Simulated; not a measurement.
# CsTa3O10Ca2, r2SCAN: a self-consistent calculation at fixed positions

Program: an electronic-structure code (development build), plane waves with its own PAW datasets. The cell is strained, with displaced atoms. It was generated, and needn't be a real material.

## Input

Lengths are in Å, energies in eV and positions fractional. Keys for the starting density, mixing and convergence are left out.

```yaml
crystal:
  lattice:
    - [3.8701249, 0.02232903, -0.02272245]
    - [0.02232903, 3.85678916, 0.00895923]
    - [-0.08965666, 0.03535069, 15.13034784]
  atoms:
    - { symbol: Cs, position: [0.50161204, 0.55292829, 0.49699098] }
    - { symbol: Ta, position: [0.9803213, 0.01639291, 0.99863278] }
    - { symbol: Ta, position: [0.95212158, 0.02770869, 0.27597003] }
    - { symbol: Ta, position: [0.99902395, 0.01238568, 0.72523304] }
    - { symbol: O, position: [0.01711058, 0.50009665, 0.24679106] }
    - { symbol: O, position: [0.45312229, 0.9785234, 0.25062785] }
    - { symbol: O, position: [0.01257286, 0.47884111, 0.75078151] }
    - { symbol: O, position: [0.52649271, 0.98997851, 0.74345097] }
    - { symbol: O, position: [0.98898919, 0.97906789, 0.12253309] }
    - { symbol: O, position: [0.98427475, 0.98548972, 0.87209825] }
    - { symbol: O, position: [0.99065085, 0.00256175, 0.40259573] }
    - { symbol: O, position: [0.00160098, 0.98958123, 0.6074319] }
    - { symbol: Ca, position: [0.49596468, 0.5387725, 0.14263432] }
    - { symbol: Ca, position: [0.49764768, 0.53081331, 0.84853044] }
    - { symbol: O, position: [0.99333969, 0.49930451, 0.01123904] }
    - { symbol: O, position: [0.4738265, 0.02432034, 0.99320721] }
kpoints:
  mp_grid: { grid: [5, 5, 2], shift: [0.0, 0.5, 0.0] }
magnetization:
  spin_polarized: false
scf:
  occupations: { method: fermi_dirac }
  lower_state_search: "off"
hamiltonian:
  pseudopotentials: { kind: paw }
  xc: r2scan
basis:
  ecutwfc: 500
```

## Result

- Free energy: -44870.9138 eV per cell, -2804.4321 eV per atom (its zero depends on the PAW datasets)
- Energy extrapolated to zero smearing: -44870.9138 eV per cell
- Valence electrons: 128
- k-points at the start of the run: 26
- Spin: not polarised

Electrons near each atom are the smooth valence density's integral over a sphere (radii in Å: Cs 1.40, Ta 1.40, O 0.95, Ca 1.40). The spheres may overlap, only waves up to 11 Å⁻¹ are summed, and the values aren't ionic charges.

| Atom | Electrons |
|---|---|
| Cs 1 | 6.70 |
| Ta 2 | 12.49 |
| Ta 3 | 11.81 |
| Ta 4 | 12.44 |
| O 5 | 5.85 |
| O 6 | 5.85 |
| O 7 | 5.91 |
| O 8 | 5.90 |
| O 9 | 5.83 |
| O 10 | 5.82 |
| O 11 | 5.64 |
| O 12 | 5.75 |
| Ca 13 | 8.42 |
| Ca 14 | 8.43 |
| O 15 | 5.90 |
| O 16 | 5.89 |

Long-wave Fourier components of the smooth valence density, as its integral over the cell times exp(-iG·r), in electrons:

| h k l | d, Å | Re | Im |
|---|---|---|---|
| 0 0 1 | 15.129 | 22.2 | 0.57 |
| 0 0 2 | 7.565 | -15.9 | -0.80 |
| 0 0 3 | 5.043 | 5.55 | -2.64 |
| 1 0 0 | 3.870 | 27.1 | 2.13 |
| 0 1 0 | 3.857 | 27.5 | 2.43 |
| 0 0 4 | 3.782 | 25.4 | 0.08 |
| 1 0 -1 | 3.760 | 1.46 | 0.15 |
| 0 1 1 | 3.741 | 0.83 | 0.70 |
| 1 0 1 | 3.738 | 1.13 | 0.13 |
| 0 1 -1 | 3.733 | -0.09 | -1.45 |
| 1 0 -2 | 3.462 | -3.23 | 0.85 |
| 0 1 2 | 3.442 | -2.88 | 1.41 |
| 0 1 -2 | 3.429 | -5.26 | -0.46 |
| 1 0 2 | 3.429 | -5.28 | -1.04 |

This state isn't known to be the ground state.
